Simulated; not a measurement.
# Ba2CuBrO2, HSE06: a self-consistent calculation at fixed positions

Program: an electronic-structure code (development build), plane waves with its own PAW datasets. The cell is strained, with displaced atoms. It was generated, and needn't be a real material.

## Input

Lengths are in Å, energies in eV and positions fractional. Keys for the starting density, mixing and convergence are left out.

```yaml
crystal:
  lattice:
    - [3.98636, 0.036626, 0.095483]
    - [-1.961461, 3.863765, -0.096253]
    - [-1.763903, 1.147408, 9.587216]
  atoms:
    - { symbol: Ba, position: [0.742997, 0.255432, 0.24139] }
    - { symbol: Ba, position: [0.240828, 0.730513, 0.760464] }
    - { symbol: Cu, position: [0.50224, 0.506874, 0.498558], spin: 1.0 }
    - { symbol: Br, position: [0.999774, 0.999331, 0.003095] }
    - { symbol: O, position: [0.436846, 0.558204, 0.314992] }
    - { symbol: O, position: [0.561468, 0.447459, 0.681871] }
kpoints:
  mp_grid: { grid: [3, 3, 1], shift: [0, 0, 0] }
magnetization:
  spin_polarized: true
scf:
  occupations: { method: fermi_dirac, width: 0.0121 }
hamiltonian:
  pseudopotentials: { kind: paw }
  xc: hse06
basis:
  ecutwfc: 420
```

## Result

The hybrid ran on the mesh above. Its free energy and density were then corrected to a 5×5×2 mesh, by adding the change that a PBE run showed between the two meshes.

- Free energy: -22459.7871 eV per cell, -3743.2978 eV per atom (its zero depends on the PAW datasets)
- Valence electrons: 58
- k-points at the start of the run: 5
- Spin: collinear, with every site's spin moment under 0.01 μB

Electrons near each atom are the smooth valence density's integral over a sphere (radii in Å: Ba 1.40, Cu 1.40, Br 1.40, O 0.95). The spheres may overlap, only waves up to 11 Å⁻¹ are summed, and the values aren't ionic charges.

| Atom | Electrons |
|---|---|
| Ba 1 | 7.43 |
| Ba 2 | 7.43 |
| Cu 3 | 19.40 |
| Br 4 | 6.18 |
| O 5 | 5.74 |
| O 6 | 5.74 |

Long-wave Fourier components of the smooth valence density, as its integral over the cell times exp(-iG·r), in electrons:

| h k l | d, Å | Re | Im |
|---|---|---|---|
| 0 0 1 | 9.641 | -15.7 | -0.35 |
| 0 0 2 | 4.820 | 2.00 | 0.10 |
| 0 1 0 | 3.860 | -22.4 | 0.85 |
| 0 1 1 | 3.723 | 17.4 | -1.02 |
| 1 0 0 | 3.556 | -21.1 | 0.18 |
| 1 -1 -1 | 3.470 | -20.9 | -0.37 |
| 1 -1 0 | 3.461 | 17.7 | 0.55 |
| 0 1 -1 | 3.458 | 28.4 | -0.31 |
| 1 0 -1 | 3.442 | 17.6 | -0.80 |
| 1 0 1 | 3.240 | 26.5 | 0.22 |
| 0 0 3 | 3.214 | -4.04 | -0.30 |
| 0 1 2 | 3.184 | -8.42 | 0.26 |
| 1 -1 -2 | 3.099 | 25.2 | 0.41 |
| 1 -1 1 | 3.079 | -9.61 | -0.53 |

This state isn't known to be the ground state.
